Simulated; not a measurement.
# Cs2TiCl6, PBE: a self-consistent calculation at fixed positions

Program: an electronic-structure code (development build), plane waves with its own PAW datasets. The cell is a known structure type with other elements put in, then strained and with its atoms displaced. It was generated, and needn't be a real material.

## Input

Lengths are in Å, energies in eV and positions fractional. Keys for the starting density, mixing and convergence are left out.

```yaml
crystal:
  lattice:
    - [0.054321, 5.14647, 5.139075]
    - [5.208265, 0.028869, 5.164526]
    - [5.231023, 5.19468, 0.006111]
  atoms:
    - { symbol: Cs, position: [0.239176, 0.324296, 0.190148] }
    - { symbol: Cs, position: [0.809537, 0.706124, 0.755147] }
    - { symbol: Ti, position: [0.054008, 0.985831, 0.974642] }
    - { symbol: Cl, position: [0.758656, 0.242073, 0.248168] }
    - { symbol: Cl, position: [0.231312, 0.766122, 0.219536] }
    - { symbol: Cl, position: [0.199212, 0.726822, 0.824388] }
    - { symbol: Cl, position: [0.807112, 0.181713, 0.764545] }
    - { symbol: Cl, position: [0.234021, 0.230754, 0.728358] }
    - { symbol: Cl, position: [0.719256, 0.782642, 0.226469] }
kpoints:
  mp_grid: { grid: [3, 3, 3], shift: [0.0, 0.0, 0.5] }
magnetization:
  spin_polarized: false
scf:
  occupations: { method: gaussian, width: 0.0449 }
  lower_state_search: "off"
hamiltonian:
  pseudopotentials: { kind: paw }
  xc: pbe
basis:
  ecutwfc: 420
```

## Result

- Free energy: -20333.1352 eV per cell, -2259.2372 eV per atom (its zero depends on the PAW datasets)
- Energy extrapolated to zero smearing: -20333.1352 eV per cell
- Valence electrons: 72
- k-points at the start of the run: 14
- Spin: not polarised

Electrons near each atom are the smooth valence density's integral over a sphere (radii in Å: Cs 1.40, Ti 1.40, Cl 1.28). The spheres may overlap, only waves up to 11 Å⁻¹ are summed, and the values aren't ionic charges.

| Atom | Electrons |
|---|---|
| Cs 1 | 6.72 |
| Cs 2 | 6.70 |
| Ti 3 | 11.14 |
| Cl 4 | 6.16 |
| Cl 5 | 6.27 |
| Cl 6 | 6.32 |
| Cl 7 | 6.23 |
| Cl 8 | 6.25 |
| Cl 9 | 6.17 |

Long-wave Fourier components of the smooth valence density, as the integral over the cell of the density times exp(-iG·r), in electrons:

| h k l | d, Å | Re | Im |
|---|---|---|---|
| 1 1 1 | 5.999 | 12.0 | -0.24 |
| 0 0 1 | 5.990 | 17.1 | 1.27 |
| 0 1 0 | 5.955 | 9.81 | 1.66 |
| 1 0 0 | 5.916 | 16.7 | -3.51 |
| 0 1 1 | 5.192 | 8.60 | 6.39 |
| 1 0 1 | 5.156 | 10.2 | 0.95 |
| 1 1 0 | 5.149 | 8.62 | 2.25 |
| 1 1 2 | 3.686 | 7.54 | 5.41 |
| 1 2 1 | 3.667 | 7.20 | -1.76 |
| 0 1 -1 | 3.650 | 6.24 | 0.93 |
| 1 0 -1 | 3.645 | 7.28 | -11.0 |
| 2 1 1 | 3.636 | 7.38 | -7.29 |
| 1 -1 0 | 3.631 | 6.58 | -0.32 |
| 1 2 2 | 3.144 | 6.84 | 2.10 |

This state isn't known to be the ground state.
